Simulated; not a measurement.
# La4Sn2Zn10, a composed functional: a self-consistent calculation at fixed positions

Program: an electronic-structure code (development build), plane waves with its own PAW datasets. The cell is a slab in vacuum. It was generated, and needn't be a real material.

## Input

Lengths are in Å, energies in eV and positions fractional. Keys for the starting density, mixing and convergence are left out.

```yaml
crystal:
  lattice:
    - [9.19954, 0.0, 0.0]
    - [0.016408, -8.719754, 0.0]
    - [0.0, 0.0, 17.353007]
  atoms:
    - { symbol: La, position: [0.757496, 0.506053, 0.179171] }
    - { symbol: La, position: [0.252702, 0.606042, 0.028638] }
    - { symbol: La, position: [0.999877, 0.128107, 0.230494] }
    - { symbol: La, position: [0.501465, 0.121686, 0.2294] }
    - { symbol: Sn, position: [0.755068, 0.161449, 0.093444] }
    - { symbol: Sn, position: [0.251674, 0.953959, 0.117341] }
    - { symbol: Zn, position: [0.89497, 0.644222, 0.023669] }
    - { symbol: Zn, position: [0.384259, 0.477729, 0.183165] }
    - { symbol: Zn, position: [0.111539, 0.461807, 0.181583] }
    - { symbol: Zn, position: [0.610004, 0.640592, 0.019681] }
    - { symbol: Zn, position: [0.987941, 0.346581, 0.064386] }
    - { symbol: Zn, position: [0.480787, 0.774442, 0.148746] }
    - { symbol: Zn, position: [0.011185, 0.762627, 0.143207] }
    - { symbol: Zn, position: [0.508154, 0.351119, 0.06406] }
    - { symbol: Zn, position: [0.761732, 0.866429, 0.127782] }
    - { symbol: Zn, position: [0.259332, 0.246904, 0.074952] }
kpoints:
  mp_grid: { grid: [2, 2, 1], shift: [0.5, 0.0, 0.0] }
magnetization:
  spin_polarized: false
scf:
  occupations: { method: fermi_dirac }
  lower_state_search: "off"
hamiltonian:
  pseudopotentials: { kind: paw }
  xc: { exchange: { b88: 0.85, slater: 0.15 }, correlation: vwn5 }
basis:
  ecutwfc: 420
```

## Result

- Free energy: -70783.8349 eV per cell, -4423.9897 eV per atom (its zero depends on the PAW datasets)
- Energy extrapolated to zero smearing: -70783.5837 eV per cell
- Valence electrons: 192
- k-points at the start of the run: 2
- Spin: not polarised

Electrons near each atom are the smooth valence density's integral over a sphere (radii in Å: La 1.40, Sn 1.40, Zn 1.40). The spheres may overlap, only waves up to 11 Å⁻¹ are summed, and the values aren't ionic charges.

| Atom | Electrons |
|---|---|
| La 1 | 8.18 |
| La 2 | 8.19 |
| La 3 | 8.17 |
| La 4 | 8.15 |
| Sn 5 | 12.35 |
| Sn 6 | 12.35 |
| Zn 7 | 11.13 |
| Zn 8 | 11.20 |
| Zn 9 | 11.25 |
| Zn 10 | 11.07 |
| Zn 11 | 11.21 |
| Zn 12 | 11.15 |
| Zn 13 | 11.24 |
| Zn 14 | 11.20 |
| Zn 15 | 11.21 |
| Zn 16 | 11.22 |

Long-wave Fourier components of the smooth valence density, as its integral over the cell times exp(-iG·r), in electrons:

| h k l | d, Å | Re | Im |
|---|---|---|---|
| 0 0 1 | 17.353 | 128 | -116 |
| 1 0 0 | 9.200 | 1.21 | -1.28 |
| 0 1 0 | 8.720 | -23.8 | 0.14 |
| 0 0 2 | 8.677 | 13.9 | -123 |
| 1 0 1 | 8.128 | -3.79 | 0.84 |
| 1 0 -1 | 8.128 | 5.53 | 2.91 |
| 0 1 1 | 7.791 | -27.5 | 10.4 |
| 0 1 -1 | 7.791 | -17.7 | 1.10 |
| 1 1 0 | 6.335 | -10.9 | 4.55 |
| 1 -1 0 | 6.323 | 9.94 | 4.61 |
| 1 0 2 | 6.312 | -3.40 | 6.11 |
| 1 0 -2 | 6.312 | 3.54 | 9.43 |
| 0 1 2 | 6.150 | -15.1 | 13.8 |
| 0 1 -2 | 6.150 | -18.9 | -0.53 |

This state isn't known to be the ground state.
